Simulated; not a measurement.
# ErBi2Co2, RPBE: a self-consistent calculation at fixed positions

Program: an electronic-structure code (development build), plane waves with its own PAW datasets. The cell is a known structure type with other elements put in, at an estimated volume. It was generated, and needn't be a real material.

## Input

Lengths are in Å, energies in eV and positions fractional. Keys for the starting density, mixing and convergence are left out.

```yaml
crystal:
  lattice:
    - [2.308055, 3.997666, 0.0]
    - [-2.308055, 3.997666, 0.0]
    - [0.0, 0.0, 7.467847]
  atoms:
    - { symbol: Er, position: [0.0, 0.0, 0.0] }
    - { symbol: Bi, position: [0.6667, 0.6666, 0.24119] }
    - { symbol: Bi, position: [0.3333, 0.3334, 0.75881] }
    - { symbol: Co, position: [0.6667, 0.6666, 0.6308] }
    - { symbol: Co, position: [0.3333, 0.3334, 0.3692] }
kpoints:
  mp_grid: { grid: [5, 5, 3], shift: [0.0, 0.0, 0.5] }
magnetization:
  spin_polarized: false
scf:
  occupations: { method: methfessel_paxton, width: 0.236 }
  lower_state_search: "off"
hamiltonian:
  pseudopotentials: { kind: paw }
  xc: rpbe
basis:
  ecutwfc: 420
```

## Result

- Free energy: -47182.1555 eV per cell, -9436.4311 eV per atom (its zero depends on the PAW datasets)
- Energy extrapolated to zero smearing: -47182.1288 eV per cell
- Valence electrons: 86
- k-points at the start of the run: 24
- Spin: not polarised

Electrons near each atom are the smooth valence density's integral over a sphere (radii in Å: Er 1.40, Bi 1.40, Co 1.39). The spheres may overlap, only waves up to 11 Å⁻¹ are summed, and the values aren't ionic charges.

| Atom | Electrons |
|---|---|
| Er 1 | 19.97 |
| Bi 2 | 12.91 |
| Bi 3 | 12.91 |
| Co 4 | 16.09 |
| Co 5 | 16.09 |

Long-wave Fourier components of the smooth valence density, as its integral over the cell times exp(-iG·r), in electrons:

| h k l | d, Å | Re | Im |
|---|---|---|---|
| 0 0 1 | 7.468 | -0.31 | 0.00 |
| 0 1 0 | 3.998 | -7.46 | 0.00 |
| 1 1 0 | 3.998 | -7.43 | 0.00 |
| 1 0 0 | 3.998 | -7.43 | 0.00 |
| 0 0 2 | 3.734 | -4.87 | 0.00 |
| 0 1 1 | 3.524 | 23.3 | 0.00 |
| 0 1 -1 | 3.524 | 25.8 | 0.00 |
| 1 1 1 | 3.524 | 25.8 | 0.00 |
| 1 1 -1 | 3.524 | 23.3 | 0.00 |
| 1 0 1 | 3.524 | 23.3 | 0.00 |
| 1 0 -1 | 3.524 | 25.8 | 0.00 |
| 0 1 2 | 2.729 | 43.6 | 0.00 |
| 0 1 -2 | 2.729 | -0.34 | 0.00 |
| 1 1 2 | 2.729 | -0.35 | 0.00 |

This state isn't known to be the ground state.
